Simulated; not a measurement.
# Se2Sn, r2SCAN: a self-consistent calculation at fixed positions

Program: an electronic-structure code (development build), plane waves with its own PAW datasets. The cell is a known structure type with other elements put in, at an estimated volume. It was generated, and needn't be a real material.

## Input

Lengths are in Å, energies in eV and positions fractional. Keys for the starting density, mixing and convergence are left out.

```yaml
crystal:
  lattice:
    - [3.788819, 0.0, 0.0]
    - [-1.89441, 3.281217, 0.0]
    - [0.0, 0.0, 6.023484]
  atoms:
    - { symbol: Se, position: [0.6667, 0.3333, 0.2513] }
    - { symbol: Se, position: [0.3333, 0.6667, 0.7487] }
    - { symbol: Sn, position: [0.0, 0.0, 0.0] }
kpoints:
  mp_grid: { grid: [6, 6, 3], shift: [0.0, 0.0, 0.5] }
magnetization:
  spin_polarized: false
scf:
  occupations: { method: fermi_dirac, width: 0.1359 }
  lower_state_search: "off"
hamiltonian:
  pseudopotentials: { kind: paw }
  xc: r2scan
basis:
  ecutwfc: 500
```

## Result

- Free energy: -16996.0655 eV per cell, -5665.3552 eV per atom (its zero depends on the PAW datasets)
- Energy extrapolated to zero smearing: -16996.0635 eV per cell
- Valence electrons: 46
- k-points at the start of the run: 34
- Spin: not polarised

Electrons near each atom are the smooth valence density's integral over a sphere (radii in Å: Se 1.40, Sn 1.40). The spheres may overlap, only waves up to 11 Å⁻¹ are summed, and the values aren't ionic charges.

| Atom | Electrons |
|---|---|
| Se 1 | 15.13 |
| Se 2 | 15.13 |
| Sn 3 | 12.26 |

Long-wave Fourier components of the smooth valence density, as its integral over the cell times exp(-iG·r), in electrons:

| h k l | d, Å | Re | Im |
|---|---|---|---|
| 0 0 1 | 6.024 | 11.5 | 0.00 |
| 0 1 0 | 3.281 | -2.84 | 0.00 |
| 1 0 0 | 3.281 | -2.84 | 0.00 |
| 1 -1 0 | 3.281 | -2.85 | 0.00 |
| 0 0 2 | 3.012 | -13.6 | 0.00 |
| 0 1 1 | 2.881 | -10.5 | 0.00 |
| 0 1 -1 | 2.881 | 26.3 | 0.00 |
| 1 0 1 | 2.881 | 26.3 | 0.00 |
| 1 0 -1 | 2.881 | -10.5 | 0.00 |
| 1 -1 1 | 2.881 | -10.5 | 0.00 |
| 1 -1 -1 | 2.881 | 26.3 | 0.00 |
| 0 1 2 | 2.219 | 14.7 | 0.00 |
| 0 1 -2 | 2.219 | 14.4 | 0.00 |
| 1 0 2 | 2.219 | 14.4 | 0.00 |

This state isn't known to be the ground state.
